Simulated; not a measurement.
# Na2As4In2Rb4, r2SCAN: a self-consistent calculation at fixed positions

Program: an electronic-structure code (development build), plane waves with its own PAW datasets. The cell is a known structure type with other elements put in, at an estimated volume, with no exact symmetry. It was generated, and needn't be a real material.

## Input

Lengths are in Å, energies in eV and positions fractional. Keys for the starting density, mixing and convergence are left out.

```yaml
crystal:
  lattice:
    - [-0.08310276, -0.01916277, 7.02941484]
    - [7.01544442, 0.00674563, -0.08295579]
    - [3.55688948, 7.96174564, -3.57778068]
  atoms:
    - { symbol: Na, position: [0.257344, 0.96657, 0.018181] }
    - { symbol: Na, position: [0.750968, 0.002311, 0.991261] }
    - { symbol: As, position: [0.599277, 0.629751, 0.191875] }
    - { symbol: As, position: [0.388474, 0.382556, 0.789505] }
    - { symbol: As, position: [0.897328, 0.831006, 0.790974] }
    - { symbol: As, position: [0.085588, 0.18537, 0.196082] }
    - { symbol: In, position: [0.765364, 0.512154, 0.000398] }
    - { symbol: In, position: [0.269506, 0.510344, 0.004894] }
    - { symbol: Rb, position: [0.829204, 0.416138, 0.646154] }
    - { symbol: Rb, position: [0.175154, 0.582954, 0.360549] }
    - { symbol: Rb, position: [0.685409, 0.063222, 0.353818] }
    - { symbol: Rb, position: [0.341644, 0.925796, 0.655708] }
kpoints:
  mp_grid: { grid: [3, 3, 3], shift: [0.5, 0.0, 0.0] }
magnetization:
  spin_polarized: false
scf:
  occupations: { method: fermi_dirac }
  lower_state_search: "off"
hamiltonian:
  pseudopotentials: { kind: paw }
  xc: r2scan
basis:
  ecutwfc: 500
```

## Result

- Free energy: -46778.4992 eV per cell, -3898.2083 eV per atom (its zero depends on the PAW datasets)
- Energy extrapolated to zero smearing: -46778.4988 eV per cell
- Valence electrons: 140
- k-points at the start of the run: 14
- Spin: not polarised

Electrons near each atom are the smooth valence density's integral over a sphere (radii in Å: Na 1.40, As 1.40, In 1.40, Rb 1.40). The spheres may overlap, only waves up to 11 Å⁻¹ are summed, and the values aren't ionic charges.

| Atom | Electrons |
|---|---|
| Na 1 | 8.28 |
| Na 2 | 8.28 |
| As 3 | 14.04 |
| As 4 | 13.94 |
| As 5 | 13.98 |
| As 6 | 13.97 |
| In 7 | 11.35 |
| In 8 | 11.35 |
| Rb 9 | 7.46 |
| Rb 10 | 7.46 |
| Rb 11 | 7.46 |
| Rb 12 | 7.47 |

Long-wave Fourier components of the smooth valence density, as its integral over the cell times exp(-iG·r), in electrons:

| h k l | d, Å | Re | Im |
|---|---|---|---|
| 0 0 1 | 7.949 | 38.6 | 0.50 |
| 1 0 -1 | 6.441 | -0.82 | 1.16 |
| 0 1 1 | 6.421 | -12.8 | 3.20 |
| 1 0 0 | 6.415 | 0.46 | 0.90 |
| 0 1 0 | 6.413 | -13.2 | 3.67 |
| 1 -1 -1 | 5.024 | -0.34 | -0.16 |
| 1 1 0 | 4.907 | 1.27 | 0.09 |
| 1 -1 -2 | 4.257 | -27.8 | -0.17 |
| 1 0 -2 | 4.242 | 0.68 | -0.89 |
| 1 -1 0 | 4.237 | 24.8 | 5.61 |
| 0 1 2 | 4.232 | -3.17 | 3.93 |
| 0 1 -1 | 4.224 | -2.14 | 2.66 |
| 1 0 1 | 4.220 | -0.58 | -0.60 |
| 1 1 -1 | 4.180 | 30.3 | -1.86 |

This state isn't known to be the ground state.
